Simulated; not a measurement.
# Ge8Ga8Li8, LDA: a self-consistent calculation at fixed positions

Program: an electronic-structure code (development build), plane waves with its own PAW datasets. The cell is a crystal's, with a point defect. It was generated, and needn't be a real material.

## Input

Lengths are in Å, energies in eV and positions fractional. Keys for the starting density, mixing and convergence are left out.

```yaml
crystal:
  lattice:
    - [6.129344, 3.536138, -0.003554]
    - [-4.084343, 7.069008, -0.001265]
    - [-0.002373, -0.002556, 6.621883]
  atoms:
    - { symbol: Ge, position: [0.161327, 0.246563, 0.070128] }
    - { symbol: Ga, position: [0.170952, 0.747573, 0.064291] }
    - { symbol: Ga, position: [0.669655, 0.989379, 0.053151] }
    - { symbol: Ga, position: [0.669852, 0.504864, 0.065094] }
    - { symbol: Ga, position: [0.335379, 0.00307, 0.562274] }
    - { symbol: Ga, position: [0.34338, 0.501986, 0.568375] }
    - { symbol: Ga, position: [0.83653, 0.254019, 0.569228] }
    - { symbol: Ga, position: [0.834351, 0.75124, 0.544958] }
    - { symbol: Ge, position: [0.171956, 0.249352, 0.447748] }
    - { symbol: Ge, position: [0.171793, 0.754951, 0.447633] }
    - { symbol: Ge, position: [0.657176, 0.999617, 0.442528] }
    - { symbol: Ge, position: [0.669608, 0.512335, 0.43452] }
    - { symbol: Ge, position: [0.328304, 0.013473, 0.941543] }
    - { symbol: Ge, position: [0.337691, 0.497155, 0.945004] }
    - { symbol: Ge, position: [0.825947, 0.252041, 0.937493] }
    - { symbol: Ga, position: [0.834175, 0.750754, 0.947996] }
    - { symbol: Li, position: [0.992415, 0.007877, 0.245655] }
    - { symbol: Li, position: [0.004889, 0.505253, 0.243779] }
    - { symbol: Li, position: [0.503801, 0.241351, 0.244852] }
    - { symbol: Li, position: [0.495489, 0.745133, 0.260338] }
    - { symbol: Li, position: [0.996776, 0.992198, 0.761948] }
    - { symbol: Li, position: [0.002527, 0.50457, 0.743375] }
    - { symbol: Li, position: [0.497888, 0.242612, 0.741565] }
    - { symbol: Li, position: [0.4982, 0.75371, 0.75293] }
kpoints:
  mp_grid: { grid: [3, 3, 3], shift: [0.5, 0.0, 0.5] }
magnetization:
  spin_polarized: false
scf:
  occupations: { method: fermi_dirac }
  lower_state_search: "off"
hamiltonian:
  pseudopotentials: { kind: paw }
  xc: lda
basis:
  ecutwfc: 420
```

## Result

- Free energy: -65001.3265 eV per cell, -2708.3886 eV per atom (its zero depends on the PAW datasets)
- Energy extrapolated to zero smearing: -65001.2796 eV per cell
- Valence electrons: 240
- k-points at the start of the run: 14
- Spin: not polarised

Electrons near each atom are the smooth valence density's integral over a sphere (radii in Å: Ge 1.40, Ga 1.40, Li 1.40). The spheres may overlap, only waves up to 11 Å⁻¹ are summed, and the values aren't ionic charges.

| Atom | Electrons |
|---|---|
| Ge 1 | 13.18 |
| Ga 2 | 12.26 |
| Ga 3 | 12.29 |
| Ga 4 | 12.33 |
| Ga 5 | 12.36 |
| Ga 6 | 12.28 |
| Ga 7 | 12.24 |
| Ga 8 | 12.30 |
| Ge 9 | 13.18 |
| Ge 10 | 13.18 |
| Ge 11 | 13.17 |
| Ge 12 | 13.20 |
| Ge 13 | 13.18 |
| Ge 14 | 13.15 |
| Ge 15 | 13.16 |
| Ga 16 | 12.31 |
| Li 17 | 2.88 |
| Li 18 | 2.87 |
| Li 19 | 2.85 |
| Li 20 | 2.95 |
| Li 21 | 2.86 |
| Li 22 | 2.85 |
| Li 23 | 2.92 |
| Li 24 | 2.83 |

Long-wave Fourier components of the smooth valence density, as the integral over the cell of the density times exp(-iG·r), in electrons:

| h k l | d, Å | Re | Im |
|---|---|---|---|
| 0 1 0 | 8.164 | 0.46 | -0.77 |
| 1 0 0 | 7.076 | -1.62 | -1.33 |
| 0 0 1 | 6.622 | -0.10 | -1.18 |
| 1 -1 0 | 5.349 | 2.46 | -0.38 |
| 1 1 0 | 5.346 | -2.13 | -2.72 |
| 0 1 -1 | 5.144 | -3.17 | -3.59 |
| 0 1 1 | 5.142 | 2.63 | -1.66 |
| 1 0 -1 | 4.838 | 0.47 | 0.81 |
| 1 0 1 | 4.833 | 2.02 | -0.80 |
| 1 -1 -1 | 4.162 | 1.90 | 3.96 |
| 1 1 -1 | 4.161 | 2.51 | -1.78 |
| 1 -1 1 | 4.160 | 0.22 | -1.64 |
| 1 1 1 | 4.157 | -0.18 | 3.35 |
| 0 2 0 | 4.082 | -0.38 | -2.97 |

This state isn't known to be the ground state.
